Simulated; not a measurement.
# BaC2P2O8, BLYP: a self-consistent calculation at fixed positions

Program: an electronic-structure code (development build), plane waves with its own PAW datasets. The cell is a known structure type with other elements put in, at an estimated volume. It was generated, and needn't be a real material.

## Input

Lengths are in Å, energies in eV and positions fractional. Keys for the starting density, mixing and convergence are left out.

```yaml
crystal:
  lattice:
    - [5.182947, 0.0, 0.0]
    - [-2.591473, 4.488564, 0.0]
    - [0.0, 0.0, 8.197837]
  atoms:
    - { symbol: Ba, position: [0.0, 0.0, 0.0] }
    - { symbol: C, position: [0.33333, 0.66667, 0.6528] }
    - { symbol: C, position: [0.66667, 0.33333, 0.3472] }
    - { symbol: P, position: [0.33333, 0.66667, 0.2551] }
    - { symbol: P, position: [0.66667, 0.33333, 0.7449] }
    - { symbol: O, position: [0.4366, 0.9731, 0.229] }
    - { symbol: O, position: [0.0269, 0.4635, 0.229] }
    - { symbol: O, position: [0.5365, 0.5634, 0.229] }
    - { symbol: O, position: [0.5634, 0.0269, 0.771] }
    - { symbol: O, position: [0.9731, 0.5365, 0.771] }
    - { symbol: O, position: [0.4635, 0.4366, 0.771] }
    - { symbol: O, position: [0.33333, 0.66667, 0.4302] }
    - { symbol: O, position: [0.66667, 0.33333, 0.5698] }
kpoints:
  mp_grid: { grid: [4, 4, 3], shift: [0.0, 0.0, 0.5] }
magnetization:
  spin_polarized: false
scf:
  occupations: { method: fermi_dirac, width: 0.0558 }
  lower_state_search: "off"
hamiltonian:
  pseudopotentials: { kind: paw }
  xc: blyp
basis:
  ecutwfc: 420
```

## Result

- Free energy: -12531.2066 eV per cell, -963.9390 eV per atom (its zero depends on the PAW datasets)
- Energy extrapolated to zero smearing: -12531.2066 eV per cell
- Valence electrons: 76
- k-points at the start of the run: 10
- Spin: not polarised

Electrons near each atom are the smooth valence density's integral over a sphere (radii in Å: Ba 1.40, C 1.06, P 1.39, O 0.95). The spheres may overlap, only waves up to 11 Å⁻¹ are summed, and the values aren't ionic charges.

| Atom | Electrons |
|---|---|
| Ba 1 | 7.26 |
| C 2 | 2.99 |
| C 3 | 2.99 |
| P 4 | 12.54 |
| P 5 | 12.54 |
| O 6 | 6.01 |
| O 7 | 6.01 |
| O 8 | 6.01 |
| O 9 | 6.01 |
| O 10 | 6.01 |
| O 11 | 6.01 |
| O 12 | 5.99 |
| O 13 | 5.99 |

Long-wave Fourier components of the smooth valence density, as its integral over the cell times exp(-iG·r), in electrons:

| h k l | d, Å | Re | Im |
|---|---|---|---|
| 0 0 1 | 8.198 | -2.23 | 0.00 |
| 0 1 0 | 4.489 | -15.1 | 0.00 |
| 1 -1 0 | 4.489 | -15.1 | 0.00 |
| 1 0 0 | 4.489 | -15.1 | 0.00 |
| 0 0 2 | 4.099 | -25.1 | 0.00 |
| 0 1 1 | 3.937 | 17.8 | 0.00 |
| 0 1 -1 | 3.937 | 2.28 | 0.00 |
| 1 0 1 | 3.937 | 2.28 | 0.00 |
| 1 0 -1 | 3.937 | 17.8 | 0.00 |
| 1 -1 1 | 3.937 | 17.8 | 0.00 |
| 1 -1 -1 | 3.937 | 2.28 | 0.00 |
| 0 1 2 | 3.027 | 8.56 | 0.00 |
| 0 1 -2 | 3.027 | 13.1 | 0.00 |
| 1 0 2 | 3.027 | 13.1 | 0.00 |

This state isn't known to be the ground state.
